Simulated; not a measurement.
# CeCu2Si2, r2SCAN: a self-consistent calculation at fixed positions

Program: an electronic-structure code (development build), plane waves with its own PAW datasets. The cell matches entry 4500157 of the Crystallography Open Database, at 1.033 times its volume per atom.

## Input

Lengths are in Å, energies in eV and positions fractional. Keys for the starting density, mixing and convergence are left out.

```yaml
crystal:
  lattice:
    - [0.0, 4.136225, 0.0]
    - [4.136225, 0.0, 0.0]
    - [2.068112, 2.068112, -5.008552]
  atoms:
    - { symbol: Ce, position: [0.0, 0.0, 0.0] }
    - { symbol: Cu, position: [0.75, 0.25, 0.5] }
    - { symbol: Cu, position: [0.25, 0.75, 0.5] }
    - { symbol: Si, position: [0.37939, 0.37939, 0.24122] }
    - { symbol: Si, position: [0.62061, 0.62061, 0.75878] }
kpoints:
  mp_grid: { grid: [5, 5, 4], shift: [0.0, 0.0, 0.5] }
magnetization:
  spin_polarized: false
scf:
  occupations: { method: fermi_dirac }
  lower_state_search: standard
hamiltonian:
  pseudopotentials: { kind: paw }
  xc: r2scan
basis:
  ecutwfc: 500
```

## Result

- Free energy: -21133.2298 eV per cell, -4226.6460 eV per atom (its zero depends on the PAW datasets)
- Energy extrapolated to zero smearing: -21133.1411 eV per cell
- Valence electrons: 58
- k-points at the start of the run: 30
- Spin: not polarised

Electrons near each atom are the smooth valence density's integral over a sphere (radii in Å: Ce 1.40, Cu 1.40, Si 1.40). The spheres may overlap, only waves up to 11 Å⁻¹ are summed, and the values aren't ionic charges.

| Atom | Electrons |
|---|---|
| Ce 1 | 9.38 |
| Cu 2 | 18.73 |
| Cu 3 | 18.73 |
| Si 4 | 3.56 |
| Si 5 | 3.56 |

Long-wave Fourier components of the smooth valence density, as its integral over the cell times exp(-iG·r), in electrons:

| h k l | d, Å | Re | Im |
|---|---|---|---|
| 0 0 1 | 5.009 | -25.7 | 0.00 |
| 1 0 1 | 3.823 | 3.67 | 0.00 |
| 0 1 0 | 3.823 | 3.66 | 0.00 |
| 0 1 1 | 3.823 | 3.67 | 0.00 |
| 1 0 0 | 3.823 | 3.66 | 0.00 |
| 1 1 1 | 2.925 | -22.6 | 0.00 |
| 1 -1 0 | 2.925 | -22.6 | 0.00 |
| 1 0 2 | 2.598 | 4.21 | 0.00 |
| 0 1 2 | 2.598 | 4.21 | 0.00 |
| 0 1 -1 | 2.598 | 4.21 | 0.00 |
| 1 0 -1 | 2.598 | 4.21 | 0.00 |
| 1 1 0 | 2.526 | 29.9 | 0.00 |
| 1 1 2 | 2.526 | 29.9 | 0.00 |
| 1 -1 1 | 2.526 | 29.9 | 0.00 |

This state isn't known to be the ground state.
